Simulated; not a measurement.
# Sn2S6Ba2, a composed functional: a self-consistent calculation at fixed positions

Program: an electronic-structure code (development build), plane waves with its own PAW datasets. The cell is a known structure type with other elements put in, then strained and with its atoms displaced. It was generated, and needn't be a real material.

## Input

Lengths are in Å, energies in eV and positions fractional. Keys for the starting density, mixing and convergence are left out.

```yaml
crystal:
  lattice:
    - [6.89416, 0.131727, -0.076101]
    - [-3.333001, 5.873161, 0.083526]
    - [-0.06531, 0.045065, 5.984026]
  atoms:
    - { symbol: Sn, position: [0.997206, 0.995763, 0.000964] }
    - { symbol: Sn, position: [0.994794, 0.992549, 0.497493] }
    - { symbol: S, position: [0.17039, 0.339965, 0.244641] }
    - { symbol: S, position: [0.829508, 0.169411, 0.745628] }
    - { symbol: S, position: [0.662337, 0.830757, 0.259339] }
    - { symbol: S, position: [0.846121, 0.672166, 0.757289] }
    - { symbol: S, position: [0.17215, 0.842328, 0.243574] }
    - { symbol: S, position: [0.331819, 0.168201, 0.742316] }
    - { symbol: Ba, position: [0.338885, 0.668851, 0.757925] }
    - { symbol: Ba, position: [0.66424, 0.328397, 0.248054] }
kpoints:
  mp_grid: { grid: [3, 3, 3], shift: [0.5, 0.5, 0.0] }
magnetization:
  spin_polarized: false
scf:
  occupations: { method: gaussian, width: 0.0141 }
  lower_state_search: "off"
hamiltonian:
  pseudopotentials: { kind: paw }
  xc: { exchange: r2scan, correlation: pbesol }
basis:
  ecutwfc: 500
```

## Result

- Free energy: -29509.1044 eV per cell, -2950.9104 eV per atom (its zero depends on the PAW datasets)
- Energy extrapolated to zero smearing: -29509.1044 eV per cell
- Valence electrons: 84
- k-points at the start of the run: 14
- Spin: not polarised

Electrons near each atom are the smooth valence density's integral over a sphere (radii in Å: Sn 1.40, S 1.32, Ba 1.40). The spheres may overlap, only waves up to 11 Å⁻¹ are summed, and the values aren't ionic charges.

| Atom | Electrons |
|---|---|
| Sn 1 | 12.43 |
| Sn 2 | 12.41 |
| S 3 | 5.44 |
| S 4 | 5.45 |
| S 5 | 5.46 |
| S 6 | 5.51 |
| S 7 | 5.51 |
| S 8 | 5.45 |
| Ba 9 | 7.28 |
| Ba 10 | 7.28 |

Long-wave Fourier components of the smooth valence density, as the integral over the cell of the density times exp(-iG·r), in electrons:

| h k l | d, Å | Re | Im |
|---|---|---|---|
| 1 0 0 | 6.061 | 21.0 | 0.23 |
| 0 0 1 | 5.982 | 0.38 | -0.25 |
| 0 1 0 | 5.935 | 21.6 | 0.75 |
| 1 -1 0 | 5.861 | 21.0 | -0.27 |
| 1 0 -1 | 4.282 | -1.96 | -0.78 |
| 0 1 1 | 4.247 | -3.00 | -0.01 |
| 1 -1 -1 | 4.244 | 1.96 | 0.17 |
| 1 0 1 | 4.233 | 2.46 | -0.39 |
| 0 1 -1 | 4.181 | 1.94 | 0.46 |
| 1 -1 1 | 4.131 | -2.39 | -0.36 |
| 1 1 0 | 3.490 | 19.7 | 1.32 |
| 2 -1 0 | 3.445 | 19.5 | -0.81 |
| 1 -2 0 | 3.375 | 19.3 | -1.63 |
| 2 0 0 | 3.030 | 5.12 | 1.03 |

This state isn't known to be the ground state.
